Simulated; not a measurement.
# Sn2Lu2Ag2, PBE: a self-consistent calculation at fixed positions

Program: an electronic-structure code (development build), plane waves with its own PAW datasets. The cell is strained, with displaced atoms. It was generated, and needn't be a real material.

## Input

Lengths are in Å, energies in eV and positions fractional. Keys for the starting density, mixing and convergence are left out.

```yaml
crystal:
  lattice:
    - [4.491128, -0.0359, 0.010362]
    - [-2.276654, 3.944814, -0.006158]
    - [0.016168, -0.00176, 7.126453]
  atoms:
    - { symbol: Sn, position: [0.335004, 0.682143, 0.281969] }
    - { symbol: Sn, position: [0.647333, 0.302924, 0.801985] }
    - { symbol: Lu, position: [0.028076, 0.052286, 5.2e-05] }
    - { symbol: Lu, position: [0.034437, 0.010349, 0.469033] }
    - { symbol: Ag, position: [0.360072, 0.631634, 0.703495] }
    - { symbol: Ag, position: [0.627874, 0.330844, 0.149103] }
kpoints:
  mp_grid: { grid: [5, 5, 3], shift: [0.5, 0.0, 0.5] }
magnetization:
  spin_polarized: false
scf:
  occupations: { method: fermi_dirac }
  lower_state_search: "off"
hamiltonian:
  pseudopotentials: { kind: paw }
  xc: pbe
basis:
  ecutwfc: 420
```

## Result

- Free energy: -56695.4713 eV per cell, -9449.2452 eV per atom (its zero depends on the PAW datasets)
- Energy extrapolated to zero smearing: -56695.4526 eV per cell
- Valence electrons: 116
- k-points at the start of the run: 38
- Spin: not polarised

Electrons near each atom are the smooth valence density's integral over a sphere (radii in Å: Sn 1.40, Lu 1.40, Ag 1.40). The spheres may overlap, only waves up to 11 Å⁻¹ are summed, and the values aren't ionic charges.

| Atom | Electrons |
|---|---|
| Sn 1 | 12.55 |
| Sn 2 | 12.66 |
| Lu 3 | 23.08 |
| Lu 4 | 22.90 |
| Ag 5 | 18.31 |
| Ag 6 | 18.50 |

Long-wave Fourier components of the smooth valence density, as the integral over the cell of the density times exp(-iG·r), in electrons:

| h k l | d, Å | Re | Im |
|---|---|---|---|
| 0 0 1 | 7.126 | 7.30 | -2.17 |
| 0 1 0 | 3.926 | 13.5 | -10.0 |
| 1 -1 0 | 3.925 | 21.2 | 0.47 |
| 1 0 0 | 3.872 | 7.67 | -9.02 |
| 0 0 2 | 3.563 | 4.13 | -4.71 |
| 1 -1 1 | 3.444 | -11.8 | -12.0 |
| 0 1 -1 | 3.440 | 1.29 | -13.1 |
| 0 1 1 | 3.438 | -5.34 | -25.6 |
| 1 -1 -1 | 3.432 | 7.74 | -8.36 |
| 1 0 1 | 3.408 | -0.68 | 8.59 |
| 1 0 -1 | 3.397 | -6.22 | 18.2 |
| 1 -1 2 | 2.644 | 37.4 | -0.91 |
| 0 1 -2 | 2.639 | 45.1 | -23.6 |
| 0 1 2 | 2.638 | 39.3 | 2.15 |

This state isn't known to be the ground state.
